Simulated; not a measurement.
# La2Co2AlC, r2SCAN: a self-consistent calculation at fixed positions

Program: an electronic-structure code (development build), plane waves with its own PAW datasets. The cell is a known structure type with other elements put in, then strained and with its atoms displaced. It was generated, and needn't be a real material.

## Input

Lengths are in Å, energies in eV and positions fractional. Keys for the starting density, mixing and convergence are left out.

```yaml
crystal:
  lattice:
    - [-2.071612, 2.99586, 4.236381]
    - [4.193371, -0.010397, 0.030709]
    - [2.056174, 3.146426, -4.348298]
  atoms:
    - { symbol: La, position: [0.192518, 0.691972, 0.810414] }
    - { symbol: La, position: [0.814667, 0.306039, 0.195926] }
    - { symbol: Co, position: [0.29419, 0.994288, 0.29296] }
    - { symbol: Co, position: [0.707783, 0.992822, 0.70969] }
    - { symbol: Al, position: [0.497582, 0.5007, 0.503837] }
    - { symbol: C, position: [0.999091, 0.994611, 0.002094] }
kpoints:
  mp_grid: { grid: [4, 5, 4], shift: [0.5, 0.0, 0.0] }
magnetization:
  spin_polarized: false
scf:
  occupations: { method: cold, width: 0.0358 }
  lower_state_search: "off"
hamiltonian:
  pseudopotentials: { kind: paw }
  xc: r2scan
basis:
  ecutwfc: 500
```

## Result

- Free energy: -23586.2427 eV per cell, -3931.0404 eV per atom (its zero depends on the PAW datasets)
- Energy extrapolated to zero smearing: -23586.2429 eV per cell
- Valence electrons: 63
- k-points at the start of the run: 40
- Spin: not polarised

Electrons near each atom are the smooth valence density's integral over a sphere (radii in Å: La 1.40, Co 1.39, Al 1.40, C 1.06). The spheres may overlap, only waves up to 11 Å⁻¹ are summed, and the values aren't ionic charges.

| Atom | Electrons |
|---|---|
| La 1 | 8.28 |
| La 2 | 8.28 |
| Co 3 | 17.24 |
| Co 4 | 17.25 |
| Al 5 | 2.32 |
| C 6 | 3.97 |

Long-wave Fourier components of the smooth valence density, as its integral over the cell times exp(-iG·r), in electrons:

| h k l | d, Å | Re | Im |
|---|---|---|---|
| 0 0 1 | 5.088 | -1.08 | -0.04 |
| 1 0 0 | 4.914 | -1.08 | -0.08 |
| 1 0 -1 | 4.305 | 24.5 | 0.21 |
| 0 1 0 | 3.792 | 25.9 | 1.22 |
| 1 -1 -1 | 3.748 | 25.6 | -1.14 |
| 1 -1 0 | 3.470 | -13.6 | 0.57 |
| 0 1 1 | 3.455 | -13.5 | -0.07 |
| 1 0 1 | 3.070 | -10.7 | -0.06 |
| 0 1 -1 | 2.746 | 1.49 | -0.06 |
| 1 -1 -2 | 2.706 | 1.21 | 0.25 |
| 1 1 0 | 2.683 | 0.69 | -0.21 |
| 2 -1 -1 | 2.659 | 0.46 | 0.14 |
| 1 0 -2 | 2.638 | -9.61 | -0.11 |
| 2 0 -1 | 2.564 | -9.90 | 0.20 |

This state isn't known to be the ground state.
